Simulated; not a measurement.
# P, PBE: a self-consistent calculation at fixed positions

Program: an electronic-structure code (development build), plane waves with its own PAW datasets. The system is an isolated atom, molecule or cluster in a periodic box.

## Input

Lengths are in Å, energies in eV and positions fractional. Keys for the starting density, mixing and convergence are left out.

```yaml
crystal:
  lattice:
    - [8.708667, 0.0, 0.0]
    - [0.0, 8.708667, 0.0]
    - [0.0, 0.0, 8.708667]
  atoms:
    - { symbol: P, position: [0.5, 0.5, 0.5], spin: 2.0 }
kpoints:
  mp_grid: { grid: [1, 1, 1], shift: [0.0, 0.0, 0.0] }
magnetization:
  spin_polarized: true
scf:
  occupations: { method: fermi_dirac }
hamiltonian:
  pseudopotentials: { kind: paw }
  xc: pbe
basis:
  ecutwfc: 420
total_charge: -1
```

## Result

- Free energy: -754.7784 eV per cell, -754.7784 eV per atom (its zero depends on the PAW datasets)
- Energy extrapolated to zero smearing: -754.7148 eV per cell
- Valence electrons: 6
- k-points at the start of the run: 1 (the crystal's symmetry wasn't imposed)
- Spin: collinear
- Total spin moment of the cell: about 2.0 μB

Electrons near each atom are the smooth valence density's integral over a sphere (radii in Å: P 1.39). The spheres may overlap, only waves up to 11 Å⁻¹ are summed, and the values aren't ionic charges. The spin moments are the program's own, from other spheres that don't overlap.

| Atom | Electrons | Spin moment, μB |
|---|---|---|
| P 1 | 3.93 | 2.00 |

Long-wave Fourier components of the smooth valence density, as its integral over the cell times exp(-iG·r), in electrons:

| h k l | d, Å | Re | Im |
|---|---|---|---|
| 0 0 1 | 8.709 | -5.01 | 0.00 |
| 0 1 0 | 8.709 | -5.01 | 0.00 |
| 1 0 0 | 8.709 | -5.01 | 0.00 |
| 0 1 1 | 6.158 | 4.34 | 0.00 |
| 0 1 -1 | 6.158 | 4.17 | 0.00 |
| 1 0 1 | 6.158 | 4.17 | 0.00 |
| 1 0 -1 | 6.158 | 4.34 | 0.00 |
| 1 1 0 | 6.158 | 4.34 | 0.00 |
| 1 -1 0 | 6.158 | 4.17 | 0.00 |
| 1 1 1 | 5.028 | -3.70 | 0.00 |
| 1 1 -1 | 5.028 | -3.70 | 0.00 |
| 1 -1 1 | 5.028 | -3.44 | 0.00 |
| 1 -1 -1 | 5.028 | -3.70 | 0.00 |
| 0 0 2 | 4.354 | 3.10 | 0.00 |

This state isn't known to be the ground state.
